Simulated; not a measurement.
# P2As4Zn2, a composed functional: a self-consistent calculation at fixed positions

Program: an electronic-structure code (development build), plane waves with its own PAW datasets. The cell is a known structure type with other elements put in, then strained and with its atoms displaced. It was generated, and needn't be a real material.

## Input

Lengths are in Å, energies in eV and positions fractional. Keys for the starting density, mixing and convergence are left out.

```yaml
crystal:
  lattice:
    - [0.061689, 5.431262, -0.058784]
    - [5.764198, 0.061689, -0.04329]
    - [2.956234, 2.80526, -5.859028]
  atoms:
    - { symbol: P, position: [0.48676, 0.443816, 0.033989] }
    - { symbol: P, position: [0.251486, 0.782232, 0.491903] }
    - { symbol: As, position: [0.352037, 0.37872, 0.790802] }
    - { symbol: As, position: [0.670468, 0.13177, 0.231185] }
    - { symbol: As, position: [0.886139, 0.895134, 0.745791] }
    - { symbol: As, position: [0.147186, 0.632394, 0.216709] }
    - { symbol: Zn, position: [0.036113, 0.969512, 0.02614] }
    - { symbol: Zn, position: [0.7545, 0.310159, 0.472932] }
kpoints:
  mp_grid: { grid: [4, 4, 3], shift: [0.0, 0.0, 0.0] }
magnetization:
  spin_polarized: false
scf:
  occupations: { method: fermi_dirac }
  lower_state_search: "off"
hamiltonian:
  pseudopotentials: { kind: paw }
  xc:
    exchange: { pbe: { weight: 1.0, kappa: 1.181, mu: 0.1341 } }
    correlation: { pbe: { weight: 1.0, beta: 0.0309 } }
basis:
  ecutwfc: 420
```

## Result

- Free energy: -27379.0969 eV per cell, -3422.3871 eV per atom (its zero depends on the PAW datasets)
- Energy extrapolated to zero smearing: -27379.0249 eV per cell
- Valence electrons: 94
- k-points at the start of the run: 26
- Spin: not polarised

Electrons near each atom are the smooth valence density's integral over a sphere (radii in Å: P 1.39, As 1.40, Zn 1.40). The spheres may overlap, only waves up to 11 Å⁻¹ are summed, and the values aren't ionic charges.

| Atom | Electrons |
|---|---|
| P 1 | 4.63 |
| P 2 | 4.29 |
| As 3 | 14.12 |
| As 4 | 14.18 |
| As 5 | 13.94 |
| As 6 | 14.38 |
| Zn 7 | 11.77 |
| Zn 8 | 11.31 |

Long-wave Fourier components of the smooth valence density, as its integral over the cell times exp(-iG·r), in electrons:

| h k l | d, Å | Re | Im |
|---|---|---|---|
| 0 0 1 | 5.806 | 7.22 | -4.53 |
| 0 1 1 | 5.192 | 5.81 | 6.00 |
| 0 1 0 | 5.132 | 4.73 | -6.45 |
| 1 0 1 | 4.958 | 8.85 | -13.2 |
| 1 0 0 | 4.880 | 10.5 | 3.49 |
| 1 1 1 | 3.995 | 0.02 | 2.79 |
| 1 -1 0 | 3.909 | -0.13 | -1.92 |
| 1 1 2 | 3.331 | 17.2 | -45.5 |
| 1 1 0 | 3.253 | 26.8 | 37.8 |
| 1 -1 1 | 3.250 | 18.9 | 41.0 |
| 1 -1 -1 | 3.235 | 18.9 | -40.6 |
| 0 1 2 | 3.235 | 9.76 | -10.5 |
| 0 1 -1 | 3.192 | 7.34 | 5.46 |
| 1 0 2 | 3.183 | 3.08 | -3.20 |

This state isn't known to be the ground state.
